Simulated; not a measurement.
# Na2Al2As2, r2SCAN: a self-consistent calculation at fixed positions

Program: an electronic-structure code (development build), plane waves with its own PAW datasets. The cell is a known structure type with other elements put in, then strained and with its atoms displaced. It was generated, and needn't be a real material.

## Input

Lengths are in Å, energies in eV and positions fractional. Keys for the starting density, mixing and convergence are left out.

```yaml
crystal:
  lattice:
    - [4.074195, 0.003143, -0.014092]
    - [-2.034375, 3.455204, 0.014939]
    - [-0.033008, 0.021349, 9.456383]
  atoms:
    - { symbol: Na, position: [0.93698, 0.939929, 0.997003] }
    - { symbol: Na, position: [0.061184, 0.014996, 0.485052] }
    - { symbol: Al, position: [0.369847, 0.750111, 0.776824] }
    - { symbol: Al, position: [0.695036, 0.330536, 0.247522] }
    - { symbol: As, position: [0.361345, 0.638955, 0.294781] }
    - { symbol: As, position: [0.664827, 0.331389, 0.767555] }
kpoints:
  mp_grid: { grid: [5, 5, 2], shift: [0.0, 0.5, 0.0] }
magnetization:
  spin_polarized: false
scf:
  occupations: { method: fermi_dirac }
  lower_state_search: "off"
hamiltonian:
  pseudopotentials: { kind: paw }
  xc: r2scan
basis:
  ecutwfc: 500
```

## Result

- Free energy: -13787.0682 eV per cell, -2297.8447 eV per atom (its zero depends on the PAW datasets)
- Energy extrapolated to zero smearing: -13787.0151 eV per cell
- Valence electrons: 54
- k-points at the start of the run: 26
- Spin: not polarised

Electrons near each atom are the smooth valence density's integral over a sphere (radii in Å: Na 1.40, Al 1.40, As 1.40). The spheres may overlap, only waves up to 11 Å⁻¹ are summed, and the values aren't ionic charges.

| Atom | Electrons |
|---|---|
| Na 1 | 8.29 |
| Na 2 | 8.29 |
| Al 3 | 2.55 |
| Al 4 | 2.29 |
| As 5 | 14.36 |
| As 6 | 14.44 |

Long-wave Fourier components of the smooth valence density, as its integral over the cell times exp(-iG·r), in electrons:

| h k l | d, Å | Re | Im |
|---|---|---|---|
| 0 0 1 | 9.456 | -1.88 | -0.22 |
| 0 0 2 | 4.728 | -10.5 | 11.6 |
| 1 0 0 | 3.512 | -0.80 | 1.35 |
| 1 -1 0 | 3.508 | 5.00 | -0.64 |
| 0 1 0 | 3.457 | 0.52 | 0.84 |
| 1 -1 -1 | 3.297 | -18.2 | 2.31 |
| 1 0 -1 | 3.297 | 17.4 | 8.04 |
| 1 0 1 | 3.289 | -15.0 | 8.94 |
| 1 -1 1 | 3.280 | 18.3 | -5.94 |
| 0 1 1 | 3.251 | 16.6 | 1.24 |
| 0 1 -1 | 3.242 | -14.9 | -1.32 |
| 0 0 3 | 3.152 | 4.32 | -4.40 |
| 1 -1 -2 | 2.828 | 22.2 | -0.93 |
| 1 0 -2 | 2.825 | 19.7 | 1.29 |

This state isn't known to be the ground state.
